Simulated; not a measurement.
# CdSnNa2S4, PBE with spin-orbit coupling: a self-consistent calculation at fixed positions

Program: an electronic-structure code (development build), plane waves with its own PAW datasets. The cell matches entry 7011307 of the Crystallography Open Database, at 0.974 times its volume per atom.

## Input

Lengths are in Å, energies in eV and positions fractional. Keys for the starting density, mixing and convergence are left out.

```yaml
crystal:
  lattice:
    - [4.599657, 4.668538, 0.0]
    - [4.599657, -4.668538, 0.0]
    - [4.606694, 0.0, -4.634117]
  atoms:
    - { symbol: Cd, position: [0.0054, 0.9946, 0.5] }
    - { symbol: Sn, position: [0.25505, 0.74495, 0.0] }
    - { symbol: Na, position: [0.7966, 0.2034, 0.0] }
    - { symbol: Na, position: [0.5373, 0.4627, 0.5] }
    - { symbol: S, position: [0.6156, 0.8502, 0.9741] }
    - { symbol: S, position: [0.1498, 0.3844, 0.0259] }
    - { symbol: S, position: [0.3335, 0.0803, 0.5618] }
    - { symbol: S, position: [0.9197, 0.6665, 0.4382] }
kpoints:
  mp_grid: { grid: [4, 4, 4], shift: [0.0, 0.0, 0.0] }
magnetization:
  noncollinear: true
  spin_orbit: true
scf:
  occupations: { method: cold, width: 0.1165 }
hamiltonian:
  pseudopotentials: { kind: paw_fr }
  xc: pbe
basis:
  ecutwfc: 420
```

## Result

- Free energy: -20870.6739 eV per cell, -2608.8342 eV per atom (its zero depends on the PAW datasets)
- Energy extrapolated to zero smearing: -20870.6739 eV per cell
- Valence electrons: 76
- k-points at the start of the run: 24
- Spin: spinor wavefunctions, with every site's spin moment under 0.01 μB

Electrons near each atom are the smooth valence density's integral over a sphere (radii in Å: Cd 1.40, Sn 1.40, Na 1.40, S 1.32). The spheres may overlap, only waves up to 11 Å⁻¹ are summed, and the values aren't ionic charges.

| Atom | Electrons |
|---|---|
| Cd 1 | 18.84 |
| Sn 2 | 12.51 |
| Na 3 | 8.23 |
| Na 4 | 8.37 |
| S 5 | 5.41 |
| S 6 | 5.41 |
| S 7 | 5.41 |
| S 8 | 5.41 |

Long-wave Fourier components of the smooth valence density, as its integral over the cell times exp(-iG·r), in electrons:

| h k l | d, Å | Re | Im |
|---|---|---|---|
| 0 1 1 | 5.353 | -8.75 | 7.49 |
| 1 0 1 | 5.353 | -8.75 | -7.49 |
| 0 1 0 | 5.348 | 12.5 | 5.00 |
| 1 0 0 | 5.348 | 12.5 | -5.00 |
| 1 -1 0 | 4.668 | 7.00 | 0.28 |
| 0 0 1 | 4.634 | -5.46 | 0.00 |
| 1 1 1 | 4.600 | -5.50 | 0.00 |
| 1 -1 1 | 3.289 | -34.0 | 20.2 |
| 1 -1 -1 | 3.289 | -34.0 | 20.2 |
| 0 2 1 | 3.276 | -35.3 | 3.36 |
| 2 0 1 | 3.276 | -35.3 | -3.36 |
| 1 1 2 | 3.267 | 25.3 | 0.00 |
| 1 1 0 | 3.262 | 25.3 | 0.00 |
| 1 -2 -1 | 2.810 | -11.7 | -0.91 |

This state isn't known to be the ground state.
